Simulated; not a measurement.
# AgO2In, PBE: a self-consistent calculation at fixed positions

Program: an electronic-structure code (development build), plane waves with its own PAW datasets. The cell is strained, with displaced atoms. It was generated, and needn't be a real material.

## Input

Lengths are in Å, energies in eV and positions fractional. Keys for the starting density, mixing and convergence are left out.

```yaml
crystal:
  lattice:
    - [1.524537, 2.763886, -0.070075]
    - [-1.710869, 2.871465, -0.032419]
    - [-0.010201, -1.992087, 6.229018]
  atoms:
    - { symbol: Ag, position: [0.021791, 0.999796, 0.998115] }
    - { symbol: O, position: [0.093765, 0.137489, 0.329034] }
    - { symbol: O, position: [0.977441, 0.838309, 0.679294] }
    - { symbol: In, position: [0.500135, 0.465418, 0.524377] }
kpoints:
  mp_grid: { grid: [7, 6, 3], shift: [0.5, 0.5, 0.5] }
magnetization:
  spin_polarized: false
scf:
  occupations: { method: fermi_dirac }
  lower_state_search: "off"
hamiltonian:
  pseudopotentials: { kind: paw }
  xc: pbe
basis:
  ecutwfc: 420
```

## Result

- Free energy: -14321.5217 eV per cell, -3580.3804 eV per atom (its zero depends on the PAW datasets)
- Energy extrapolated to zero smearing: -14321.5211 eV per cell
- Valence electrons: 44
- k-points at the start of the run: 63
- Spin: not polarised

Electrons near each atom are the smooth valence density's integral over a sphere (radii in Å: Ag 1.40, O 0.95, In 1.40). The spheres may overlap, only waves up to 11 Å⁻¹ are summed, and the values aren't ionic charges.

| Atom | Electrons |
|---|---|
| Ag 1 | 18.21 |
| O 2 | 5.68 |
| O 3 | 5.82 |
| In 4 | 11.98 |

Long-wave Fourier components of the smooth valence density, as the integral over the cell of the density times exp(-iG·r), in electrons:

| h k l | d, Å | Re | Im |
|---|---|---|---|
| 0 0 1 | 6.190 | 1.00 | 1.97 |
| 0 0 2 | 3.095 | 15.0 | -1.70 |
| 0 1 0 | 2.852 | 10.2 | -1.12 |
| 1 1 -1 | 2.796 | 11.5 | -5.08 |
| 0 1 -1 | 2.753 | 22.1 | 2.77 |
| 1 0 0 | 2.679 | 12.1 | -3.26 |
| 1 1 0 | 2.663 | 20.1 | -0.41 |
| 1 0 -1 | 2.641 | 17.0 | -0.54 |
| 0 1 1 | 2.454 | 9.29 | 0.17 |
| 1 1 -2 | 2.446 | 8.73 | 2.09 |
| 1 0 1 | 2.309 | 10.5 | -0.80 |
| 0 1 -2 | 2.275 | -2.17 | -4.04 |
| 1 0 -2 | 2.239 | -1.57 | -2.23 |
| 1 1 1 | 2.202 | -2.69 | -0.33 |

This state isn't known to be the ground state.
